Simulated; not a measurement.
# Sn8Ta4, a composed functional: a self-consistent calculation at fixed positions

Program: an electronic-structure code (development build), plane waves with its own PAW datasets. The cell is a known structure type with other elements put in, at an estimated volume. It was generated, and needn't be a real material.

## Input

Lengths are in Å, energies in eV and positions fractional. Keys for the starting density, mixing and convergence are left out.

```yaml
crystal:
  lattice:
    - [0.0, 5.691295, 0.0]
    - [0.0, -2.845647, 9.668929]
    - [4.994298, 2.845647, 0.0]
  atoms:
    - { symbol: Sn, position: [0.83095, 0.0, 0.3381] }
    - { symbol: Sn, position: [0.16905, 0.0, 0.6619] }
    - { symbol: Sn, position: [0.41905, 0.5, 0.1619] }
    - { symbol: Sn, position: [0.08095, 0.5, 0.8381] }
    - { symbol: Ta, position: [0.12681, 0.25362, 0.0] }
    - { symbol: Ta, position: [0.87319, 0.74638, 0.0] }
    - { symbol: Ta, position: [0.12319, 0.24638, 0.5] }
    - { symbol: Ta, position: [0.37681, 0.75362, 0.5] }
    - { symbol: Sn, position: [0.41754, 0.83508, 0.0] }
    - { symbol: Sn, position: [0.58246, 0.16492, 0.0] }
    - { symbol: Sn, position: [0.83246, 0.66492, 0.5] }
    - { symbol: Sn, position: [0.66754, 0.33508, 0.5] }
kpoints:
  mp_grid: { grid: [4, 2, 4], shift: [0.0, 0.5, 0.0] }
magnetization:
  spin_polarized: false
scf:
  occupations: { method: fermi_dirac, width: 0.0875 }
  lower_state_search: "off"
hamiltonian:
  pseudopotentials: { kind: paw }
  xc:
    exchange: { pbe: { weight: 1.0, kappa: 1.261, mu: 0.1399 } }
    correlation: { pbe: { weight: 1.0, beta: 0.0401 } }
basis:
  ecutwfc: 420
```

## Result

- Free energy: -87125.0368 eV per cell, -7260.4197 eV per atom (its zero depends on the PAW datasets)
- Energy extrapolated to zero smearing: -87124.9239 eV per cell
- Valence electrons: 164
- k-points at the start of the run: 10
- Spin: not polarised

Electrons near each atom are the smooth valence density's integral over a sphere (radii in Å: Sn 1.40, Ta 1.40). The spheres may overlap, only waves up to 11 Å⁻¹ are summed, and the values aren't ionic charges.

| Atom | Electrons |
|---|---|
| Sn 1 | 12.31 |
| Sn 2 | 12.31 |
| Sn 3 | 12.31 |
| Sn 4 | 12.31 |
| Ta 5 | 11.21 |
| Ta 6 | 11.21 |
| Ta 7 | 11.21 |
| Ta 8 | 11.21 |
| Sn 9 | 12.30 |
| Sn 10 | 12.30 |
| Sn 11 | 12.30 |
| Sn 12 | 12.30 |

Long-wave Fourier components of the smooth valence density, as its integral over the cell times exp(-iG·r), in electrons:

| h k l | d, Å | Re | Im |
|---|---|---|---|
| 0 2 0 | 4.835 | -16.2 | 0.00 |
| 1 0 0 | 4.791 | 5.22 | -5.22 |
| 1 0 1 | 4.791 | 5.22 | 5.22 |
| 1 -1 0 | 4.791 | 5.22 | 5.22 |
| 1 -1 1 | 4.791 | 5.22 | -5.22 |
| 0 1 1 | 4.437 | -1.51 | 0.00 |
| 0 1 -1 | 4.437 | -1.51 | 0.00 |
| 1 1 0 | 3.923 | -3.20 | -3.20 |
| 1 1 1 | 3.923 | -3.20 | 3.20 |
| 1 -2 0 | 3.923 | -3.19 | 3.19 |
| 1 -2 1 | 3.923 | -3.19 | -3.19 |
| 1 -3 1 | 3.046 | 13.3 | -13.3 |
| 1 2 0 | 3.046 | 13.3 | -13.3 |
| 1 2 1 | 3.046 | 13.3 | 13.3 |

This state isn't known to be the ground state.
